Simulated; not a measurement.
# Si2Se2Zr2, a composed functional: a self-consistent calculation at fixed positions

Program: an electronic-structure code (development build), plane waves with its own PAW datasets. The cell matches entry 9008350 of the Crystallography Open Database, at 1.026 times its volume per atom.

## Input

Lengths are in Å, energies in eV and positions fractional. Keys for the starting density, mixing and convergence are left out.

```yaml
crystal:
  lattice:
    - [3.65466, 0.0, 0.0]
    - [0.0, 3.65466, 0.0]
    - [0.0, 0.0, 8.430728]
  atoms:
    - { symbol: Si, position: [0.0, 0.0, 0.0] }
    - { symbol: Si, position: [0.5, 0.5, 0.0] }
    - { symbol: Se, position: [0.5, 0.0, 0.6219] }
    - { symbol: Se, position: [0.0, 0.5, 0.3781] }
    - { symbol: Zr, position: [0.5, 0.0, 0.2574] }
    - { symbol: Zr, position: [0.0, 0.5, 0.7426] }
kpoints:
  mp_grid: { grid: [3, 3, 1], shift: [0, 0, 0] }
magnetization:
  spin_polarized: false
scf:
  occupations: { method: fermi_dirac }
hamiltonian:
  pseudopotentials: { kind: paw }
  xc:
    exchange: pbe
    correlation: pbe
    exx: { coeff: 0.102, omega: 0.305 }
basis:
  ecutwfc: 420
```

## Result

The hybrid ran on the mesh above. Its free energy and density were then corrected to a 5×5×2 mesh, by adding the change that a PBE run showed between the two meshes.

- Free energy: -20587.5570 eV per cell, -3431.2595 eV per atom (its zero depends on the PAW datasets)
- Valence electrons: 64
- k-points at the start of the run: 3
- Spin: not polarised

Electrons near each atom are the smooth valence density's integral over a sphere (radii in Å: Si 1.40, Se 1.40, Zr 1.40). The spheres may overlap, only waves up to 11 Å⁻¹ are summed, and the values aren't ionic charges.

| Atom | Electrons |
|---|---|
| Si 1 | 3.48 |
| Si 2 | 3.48 |
| Se 3 | 15.17 |
| Se 4 | 15.17 |
| Zr 5 | 10.03 |
| Zr 6 | 10.03 |

Long-wave Fourier components of the smooth valence density, as its integral over the cell times exp(-iG·r), in electrons:

| h k l | d, Å | Re | Im |
|---|---|---|---|
| 0 0 1 | 8.431 | -15.9 | 0.00 |
| 0 0 2 | 4.215 | -10.8 | 0.00 |
| 0 1 1 | 3.353 | 0.00 | 2.91 |
| 0 1 -1 | 3.353 | 0.00 | -2.91 |
| 1 0 1 | 3.353 | 0.00 | -2.91 |
| 1 0 -1 | 3.353 | 0.00 | 2.91 |
| 0 0 3 | 2.810 | 16.8 | 0.00 |
| 0 1 2 | 2.761 | 0.00 | -19.7 |
| 0 1 -2 | 2.761 | 0.00 | 19.7 |
| 1 0 2 | 2.761 | 0.00 | 19.7 |
| 1 0 -2 | 2.761 | 0.00 | -19.7 |
| 1 1 0 | 2.584 | -28.0 | 0.00 |
| 1 -1 0 | 2.584 | -28.0 | 0.00 |
| 1 1 1 | 2.471 | 15.0 | 0.00 |

This state isn't known to be the ground state.
